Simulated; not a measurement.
# Fe2C2O6, r2SCAN: a self-consistent calculation at fixed positions

Program: an electronic-structure code (development build), plane waves with its own PAW datasets. The cell matches entry 9015260 of the Crystallography Open Database, at 1.027 times its volume per atom.

## Input

Lengths are in Å, energies in eV and positions fractional. Keys for the starting density, mixing and convergence are left out.

```yaml
crystal:
  lattice:
    - [2.28379932, 1.3185498, 4.56389572]
    - [-2.28379932, 1.3185498, 4.56389572]
    - [0.0, -2.63709959, 4.56389572]
  atoms:
    - { symbol: Fe, position: [0.0, 0.0, 0.0] }
    - { symbol: Fe, position: [0.5, 0.5, 0.5] }
    - { symbol: C, position: [0.25, 0.25, 0.25] }
    - { symbol: C, position: [0.75, 0.75, 0.75] }
    - { symbol: O, position: [0.5288, 0.9712, 0.25] }
    - { symbol: O, position: [0.25, 0.5288, 0.9712] }
    - { symbol: O, position: [0.9712, 0.25, 0.5288] }
    - { symbol: O, position: [0.4712, 0.0288, 0.75] }
    - { symbol: O, position: [0.75, 0.4712, 0.0288] }
    - { symbol: O, position: [0.0288, 0.75, 0.4712] }
kpoints:
  mp_grid: { grid: [5, 5, 5], shift: [0.0, 0.0, 0.0] }
magnetization:
  spin_polarized: false
scf:
  occupations: { method: fermi_dirac }
  lower_state_search: "off"
hamiltonian:
  pseudopotentials: { kind: paw }
  xc: r2scan
total_charge: -2
basis:
  ecutwfc: 500
```

## Result

- Free energy: -12856.3997 eV per cell, -1285.6400 eV per atom (its zero depends on the PAW datasets)
- Energy extrapolated to zero smearing: -12856.3087 eV per cell
- Valence electrons: 78
- k-points at the start of the run: 19
- Spin: not polarised

Electrons near each atom are the smooth valence density's integral over a sphere (radii in Å: Fe 1.40, C 1.06, O 0.95). The spheres may overlap, only waves up to 11 Å⁻¹ are summed, and the values aren't ionic charges.

| Atom | Electrons |
|---|---|
| Fe 1 | 16.46 |
| Fe 2 | 16.46 |
| C 3 | 6.30 |
| C 4 | 6.30 |
| O 5 | 6.14 |
| O 6 | 6.14 |
| O 7 | 6.14 |
| O 8 | 6.14 |
| O 9 | 6.14 |
| O 10 | 6.14 |

Long-wave Fourier components of the smooth valence density, as its integral over the cell times exp(-iG·r), in electrons:

| h k l | d, Å | Re | Im |
|---|---|---|---|
| 0 1 1 | 3.425 | 13.8 | 0.00 |
| 1 0 1 | 3.425 | 13.8 | 0.00 |
| 1 1 0 | 3.425 | 13.8 | 0.00 |
| 1 1 2 | 2.588 | 29.7 | 0.00 |
| 1 2 1 | 2.588 | 29.7 | 0.00 |
| 2 1 1 | 2.588 | 29.7 | 0.00 |
| 0 1 -1 | 2.284 | 12.9 | 0.00 |
| 1 0 -1 | 2.284 | 12.9 | 0.00 |
| 1 -1 0 | 2.284 | 12.9 | 0.00 |
| 2 2 2 | 2.282 | -5.03 | 0.00 |
| 0 1 2 | 2.042 | -14.6 | 0.00 |
| 1 0 2 | 2.042 | 14.6 | 0.00 |
| 0 2 1 | 2.042 | 14.6 | 0.00 |
| 2 0 1 | 2.042 | -14.6 | 0.00 |

This state isn't known to be the ground state.
